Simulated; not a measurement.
# Zr2Sn2Ba3, a composed functional: a self-consistent calculation at fixed positions

Program: an electronic-structure code (development build), plane waves with its own PAW datasets. The cell is a known structure type with other elements put in, then strained and with its atoms displaced. It was generated, and needn't be a real material.

## Input

Lengths are in Å, energies in eV and positions fractional. Keys for the starting density, mixing and convergence are left out.

```yaml
crystal:
  lattice:
    - [-0.140783, 0.016037, 5.038534]
    - [4.736301, 0.035077, -0.123663]
    - [2.517316, 10.98806, -2.549463]
  atoms:
    - { symbol: Zr, position: [0.427818, 0.06383, 0.876776] }
    - { symbol: Zr, position: [0.565964, 0.942515, 0.121177] }
    - { symbol: Sn, position: [0.363298, 0.654519, 0.720711] }
    - { symbol: Sn, position: [0.633771, 0.37528, 0.272617] }
    - { symbol: Ba, position: [0.002529, 0.513401, 0.999316] }
    - { symbol: Ba, position: [0.192979, 0.826603, 0.36945] }
    - { symbol: Ba, position: [0.819727, 0.183683, 0.634255] }
kpoints:
  mp_grid: { grid: [3, 3, 1], shift: [0, 0, 0] }
magnetization:
  spin_polarized: false
scf:
  occupations: { method: fermi_dirac, width: 0.0452 }
hamiltonian:
  pseudopotentials: { kind: paw }
  xc:
    exchange: pbe
    correlation: pbe
    exx: { coeff: 0.33, omega: 0.18 }
basis:
  ecutwfc: 420
```

## Result

The hybrid ran on the mesh above. Its free energy and density were then corrected to a 4×4×2 mesh, by adding the change that a PBE run showed between the two meshes.

- Free energy: -38301.1942 eV per cell, -5471.5992 eV per atom (its zero depends on the PAW datasets)
- Valence electrons: 82
- k-points at the start of the run: 5
- Spin: not polarised

Electrons near each atom are the smooth valence density's integral over a sphere (radii in Å: Zr 1.40, Sn 1.40, Ba 1.40). The spheres may overlap, only waves up to 11 Å⁻¹ are summed, and the values aren't ionic charges.

| Atom | Electrons |
|---|---|
| Zr 1 | 10.01 |
| Zr 2 | 10.01 |
| Sn 3 | 12.37 |
| Sn 4 | 12.38 |
| Ba 5 | 7.37 |
| Ba 6 | 7.34 |
| Ba 7 | 7.35 |

Long-wave Fourier components of the smooth valence density, as its integral over the cell times exp(-iG·r), in electrons:

| h k l | d, Å | Re | Im |
|---|---|---|---|
| 0 0 1 | 10.977 | 8.85 | 0.20 |
| 0 0 2 | 5.489 | -16.0 | -0.84 |
| 1 0 0 | 4.913 | -19.8 | -0.74 |
| 1 0 -1 | 4.899 | -19.4 | -0.34 |
| 0 1 1 | 4.639 | 0.09 | 1.14 |
| 0 1 0 | 4.610 | 1.21 | 1.36 |
| 1 0 1 | 4.160 | 7.26 | 0.85 |
| 1 0 -2 | 4.134 | 6.08 | -0.59 |
| 0 1 2 | 4.000 | 8.86 | 0.00 |
| 0 1 -1 | 3.946 | 8.81 | -1.50 |
| 0 0 3 | 3.659 | 12.0 | 0.20 |
| 1 -1 -1 | 3.544 | 9.24 | 0.85 |
| 1 -1 -2 | 3.379 | -22.9 | -0.78 |
| 1 -1 0 | 3.366 | -21.5 | -0.88 |

This state isn't known to be the ground state.
